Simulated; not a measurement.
# Mn3BaC, a composed functional: a self-consistent calculation at fixed positions

Program: an electronic-structure code (development build), plane waves with its own PAW datasets. The cell is a known structure type with other elements put in, at an estimated volume. It was generated, and needn't be a real material.

## Input

Lengths are in Å, energies in eV and positions fractional. Keys for the starting density, mixing and convergence are left out.

```yaml
crystal:
  lattice:
    - [4.325159, 0.0, 0.0]
    - [0.0, 4.325159, 0.0]
    - [0.0, 0.0, 4.325159]
  atoms:
    - { symbol: Mn, position: [0.0, 0.5, 0.5] }
    - { symbol: Mn, position: [0.5, 0.0, 0.5] }
    - { symbol: Mn, position: [0.5, 0.5, 0.0] }
    - { symbol: Ba, position: [0.0, 0.0, 0.0] }
    - { symbol: C, position: [0.5, 0.5, 0.5] }
kpoints:
  mp_grid: { grid: [4, 4, 4], shift: [0.0, 0.0, 0.0] }
magnetization:
  spin_polarized: false
scf:
  occupations: { method: fermi_dirac, width: 0.1055 }
  lower_state_search: "off"
hamiltonian:
  pseudopotentials: { kind: paw }
  xc: { exchange: r2scan, correlation: pbesol }
basis:
  ecutwfc: 500
```

## Result

- Free energy: -17943.0460 eV per cell, -3588.6092 eV per atom (its zero depends on the PAW datasets)
- Energy extrapolated to zero smearing: -17942.7932 eV per cell
- Valence electrons: 59
- k-points at the start of the run: 10
- Spin: not polarised

Electrons near each atom are the smooth valence density's integral over a sphere (radii in Å: Mn 1.40, Ba 1.40, C 1.06). The spheres may overlap, only waves up to 11 Å⁻¹ are summed, and the values aren't ionic charges.

| Atom | Electrons |
|---|---|
| Mn 1 | 14.42 |
| Mn 2 | 14.42 |
| Mn 3 | 14.42 |
| Ba 4 | 7.62 |
| C 5 | 3.73 |

Long-wave Fourier components of the smooth valence density, as its integral over the cell times exp(-iG·r), in electrons:

| h k l | d, Å | Re | Im |
|---|---|---|---|
| 0 0 1 | 4.325 | -9.72 | 0.00 |
| 0 1 0 | 4.325 | -9.72 | 0.00 |
| 1 0 0 | 4.325 | -9.72 | 0.00 |
| 0 1 1 | 3.058 | -4.62 | 0.00 |
| 0 1 -1 | 3.058 | -4.62 | 0.00 |
| 1 0 1 | 3.058 | -4.62 | 0.00 |
| 1 0 -1 | 3.058 | -4.62 | 0.00 |
| 1 1 0 | 3.058 | -4.62 | 0.00 |
| 1 -1 0 | 3.058 | -4.62 | 0.00 |
| 1 1 1 | 2.497 | 27.8 | 0.00 |
| 1 1 -1 | 2.497 | 27.8 | 0.00 |
| 1 -1 1 | 2.497 | 27.8 | 0.00 |
| 1 -1 -1 | 2.497 | 27.8 | 0.00 |
| 0 0 2 | 2.163 | 27.0 | 0.00 |

This state isn't known to be the ground state.
